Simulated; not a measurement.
# I2NC5H3, PBE: a self-consistent calculation at fixed positions

Program: an electronic-structure code (development build), plane waves with its own PAW datasets. The cell is strained, with displaced atoms. It was generated, and needn't be a real material.

## Input

Lengths are in Å, energies in eV and positions fractional. Keys for the starting density, mixing and convergence are left out.

```yaml
crystal:
  lattice:
    - [-3.465605, -0.030569, 3.190048]
    - [3.559283, 8.0e-05, 3.292919]
    - [0.085153, 8.79024, 3.19963]
  atoms:
    - { symbol: I, position: [0.020281, 0.030856, 0.652023] }
    - { symbol: I, position: [0.695702, 0.69175, 0.339776] }
    - { symbol: "N", position: [0.774537, 0.774713, 0.023191] }
    - { symbol: C, position: [0.74005, 0.754472, 0.862347] }
    - { symbol: C, position: [0.593661, 0.597278, 0.145986] }
    - { symbol: C, position: [0.507572, 0.527454, 0.841015] }
    - { symbol: C, position: [0.351093, 0.343062, 0.137199] }
    - { symbol: H, position: [0.512671, 0.498065, 0.755661] }
    - { symbol: H, position: [0.258135, 0.263264, 0.251083] }
    - { symbol: C, position: [0.338665, 0.318465, 0.998739] }
    - { symbol: H, position: [0.158407, 0.166593, 0.999829] }
kpoints:
  mp_grid: { grid: [4, 4, 2], shift: [0.5, 0.0, 0.0] }
magnetization:
  spin_polarized: false
scf:
  occupations: { method: fermi_dirac }
  lower_state_search: "off"
hamiltonian:
  pseudopotentials: { kind: paw }
  xc: pbe
basis:
  ecutwfc: 420
```

## Result

- Free energy: -16705.5135 eV per cell, -1518.6830 eV per atom (its zero depends on the PAW datasets)
- Energy extrapolated to zero smearing: -16705.5135 eV per cell
- Valence electrons: 62
- k-points at the start of the run: 16
- Spin: not polarised

Electrons near each atom are the smooth valence density's integral over a sphere (radii in Å: I 1.40, N 1.02, C 1.06, H 0.66). The spheres may overlap, only waves up to 11 Å⁻¹ are summed, and the values aren't ionic charges.

| Atom | Electrons |
|---|---|
| I 1 | 15.06 |
| I 2 | 15.11 |
| N 3 | 5.15 |
| C 4 | 3.83 |
| C 5 | 4.30 |
| C 6 | 4.39 |
| C 7 | 4.48 |
| H 8 | 1.25 |
| H 9 | 0.95 |
| C 10 | 4.50 |
| H 11 | 0.88 |

Long-wave Fourier components of the smooth valence density, as its integral over the cell times exp(-iG·r), in electrons:

| h k l | d, Å | Re | Im |
|---|---|---|---|
| 0 0 1 | 8.805 | 1.02 | -0.92 |
| 0 1 0 | 4.662 | -0.08 | 12.4 |
| 0 1 1 | 4.660 | -0.46 | 11.6 |
| 1 0 0 | 4.551 | -0.40 | 13.2 |
| 1 0 1 | 4.522 | -1.62 | 10.6 |
| 0 0 2 | 4.402 | -6.65 | -1.82 |
| 0 1 -1 | 3.733 | -16.5 | -15.6 |
| 0 1 2 | 3.729 | -14.5 | -17.3 |
| 1 0 -1 | 3.690 | -16.8 | -15.7 |
| 1 0 2 | 3.643 | -13.7 | -17.1 |
| 1 -1 0 | 3.511 | 41.3 | 0.61 |
| 1 -1 -1 | 3.272 | 1.98 | 0.43 |
| 1 -1 1 | 3.252 | -0.43 | -1.03 |
| 1 1 1 | 3.240 | -9.00 | 25.3 |

This state isn't known to be the ground state.
